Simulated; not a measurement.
# Al4La2, PBE: a self-consistent calculation at fixed positions

Program: an electronic-structure code (development build), plane waves with its own PAW datasets. The cell is a known structure type with other elements put in, then strained and with its atoms displaced. It was generated, and needn't be a real material.

## Input

Lengths are in Å, energies in eV and positions fractional. Keys for the starting density, mixing and convergence are left out.

```yaml
crystal:
  lattice:
    - [0.074335, 4.027617, 4.028361]
    - [3.94086, 0.058962, 4.043734]
    - [3.969818, 4.071949, 0.030003]
  atoms:
    - { symbol: Al, position: [0.624252, 0.629512, 0.621263] }
    - { symbol: Al, position: [0.112361, 0.632058, 0.623478] }
    - { symbol: Al, position: [0.614672, 0.62192, 0.129499] }
    - { symbol: Al, position: [0.610018, 0.112147, 0.653949] }
    - { symbol: La, position: [0.003351, 0.009718, 0.985776] }
    - { symbol: La, position: [0.263452, 0.263134, 0.235203] }
kpoints:
  mp_grid: { grid: [4, 4, 4], shift: [0.0, 0.0, 0.0] }
magnetization:
  spin_polarized: false
scf:
  occupations: { method: fermi_dirac }
  lower_state_search: "off"
hamiltonian:
  pseudopotentials: { kind: paw }
  xc: pbe
basis:
  ecutwfc: 420
```

## Result

- Free energy: -14652.9659 eV per cell, -2442.1610 eV per atom (its zero depends on the PAW datasets)
- Energy extrapolated to zero smearing: -14652.9028 eV per cell
- Valence electrons: 34
- k-points at the start of the run: 36
- Spin: not polarised

Electrons near each atom are the smooth valence density's integral over a sphere (radii in Å: Al 1.40, La 1.40). The spheres may overlap, only waves up to 11 Å⁻¹ are summed, and the values aren't ionic charges.

| Atom | Electrons |
|---|---|
| Al 1 | 2.15 |
| Al 2 | 2.15 |
| Al 3 | 2.15 |
| Al 4 | 2.16 |
| La 5 | 8.36 |
| La 6 | 8.36 |

Long-wave Fourier components of the smooth valence density, as its integral over the cell times exp(-iG·r), in electrons:

| h k l | d, Å | Re | Im |
|---|---|---|---|
| 1 1 1 | 4.665 | 5.37 | 4.65 |
| 0 0 1 | 4.619 | 5.49 | -3.92 |
| 0 1 0 | 4.574 | 4.23 | -4.92 |
| 1 0 0 | 4.550 | 3.97 | -4.88 |
| 1 1 0 | 4.021 | -0.13 | 0.49 |
| 1 0 1 | 4.019 | -0.26 | 0.36 |
| 0 1 1 | 3.917 | 0.09 | 0.10 |
| 2 1 1 | 2.848 | 7.10 | -0.59 |
| 1 1 2 | 2.842 | 7.10 | 0.34 |
| 0 1 -1 | 2.838 | 7.03 | -1.35 |
| 1 2 1 | 2.822 | 6.98 | -0.73 |
| 1 0 -1 | 2.790 | 6.78 | -0.96 |
| 1 -1 0 | 2.769 | 6.77 | 0.10 |
| 2 1 2 | 2.441 | 2.61 | -2.52 |

This state isn't known to be the ground state.
